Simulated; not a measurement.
# Br2Se2Te4, PBE: a self-consistent calculation at fixed positions

Program: an electronic-structure code (development build), plane waves with its own PAW datasets. The cell is a known structure type with other elements put in, at an estimated volume. It was generated, and needn't be a real material.

## Input

Lengths are in Å, energies in eV and positions fractional. Keys for the starting density, mixing and convergence are left out.

```yaml
crystal:
  lattice:
    - [4.254837, 0.0, 0.0]
    - [2.127419, -12.493086, 0.0]
    - [0.0, 0.0, -4.256837]
  atoms:
    - { symbol: Br, position: [0.17718, 0.64564, 0.75] }
    - { symbol: Br, position: [0.82282, 0.35436, 0.25] }
    - { symbol: Se, position: [0.29623, 0.40754, 0.75] }
    - { symbol: Se, position: [0.70377, 0.59246, 0.25] }
    - { symbol: Te, position: [0.92738, 0.14524, 0.75] }
    - { symbol: Te, position: [0.07262, 0.85476, 0.25] }
    - { symbol: Te, position: [0.57285, 0.8543, 0.75] }
    - { symbol: Te, position: [0.42715, 0.1457, 0.25] }
kpoints:
  mp_grid: { grid: [4, 2, 4], shift: [0.5, 0.5, 0.5] }
magnetization:
  spin_polarized: false
scf:
  occupations: { method: cold, width: 0.0289 }
  lower_state_search: "off"
hamiltonian:
  pseudopotentials: { kind: paw }
  xc: pbe
total_charge: -1
basis:
  ecutwfc: 420
```

## Result

- Free energy: -44411.3906 eV per cell, -5551.4238 eV per atom (its zero depends on the PAW datasets)
- Energy extrapolated to zero smearing: -44411.3900 eV per cell
- Valence electrons: 111
- k-points at the start of the run: 8
- Spin: not polarised

Electrons near each atom are the smooth valence density's integral over a sphere (radii in Å: Br 1.40, Se 1.40, Te 1.40). The spheres may overlap, only waves up to 11 Å⁻¹ are summed, and the values aren't ionic charges.

| Atom | Electrons |
|---|---|
| Br 1 | 5.92 |
| Br 2 | 5.92 |
| Se 3 | 14.69 |
| Se 4 | 14.69 |
| Te 5 | 14.05 |
| Te 6 | 14.05 |
| Te 7 | 14.04 |
| Te 8 | 14.04 |

Long-wave Fourier components of the smooth valence density, as its integral over the cell times exp(-iG·r), in electrons:

| h k l | d, Å | Re | Im |
|---|---|---|---|
| 0 1 0 | 12.493 | 3.44 | 0.00 |
| 0 2 0 | 6.247 | -5.46 | 0.00 |
| 1 1 0 | 4.194 | -3.49 | 0.00 |
| 1 0 0 | 4.194 | -3.49 | 0.00 |
| 0 3 0 | 4.164 | -30.7 | 0.00 |
| 0 1 1 | 4.029 | 7.19 | 0.00 |
| 0 1 -1 | 4.029 | -7.19 | 0.00 |
| 1 2 0 | 3.789 | 11.2 | 0.00 |
| 1 -1 0 | 3.789 | 11.2 | 0.00 |
| 0 2 1 | 3.518 | -14.8 | 0.00 |
| 0 2 -1 | 3.518 | 14.8 | 0.00 |
| 1 -2 0 | 3.240 | -17.6 | 0.00 |
| 1 3 0 | 3.240 | -17.6 | 0.00 |
| 0 4 0 | 3.123 | -53.8 | 0.00 |

This state isn't known to be the ground state.
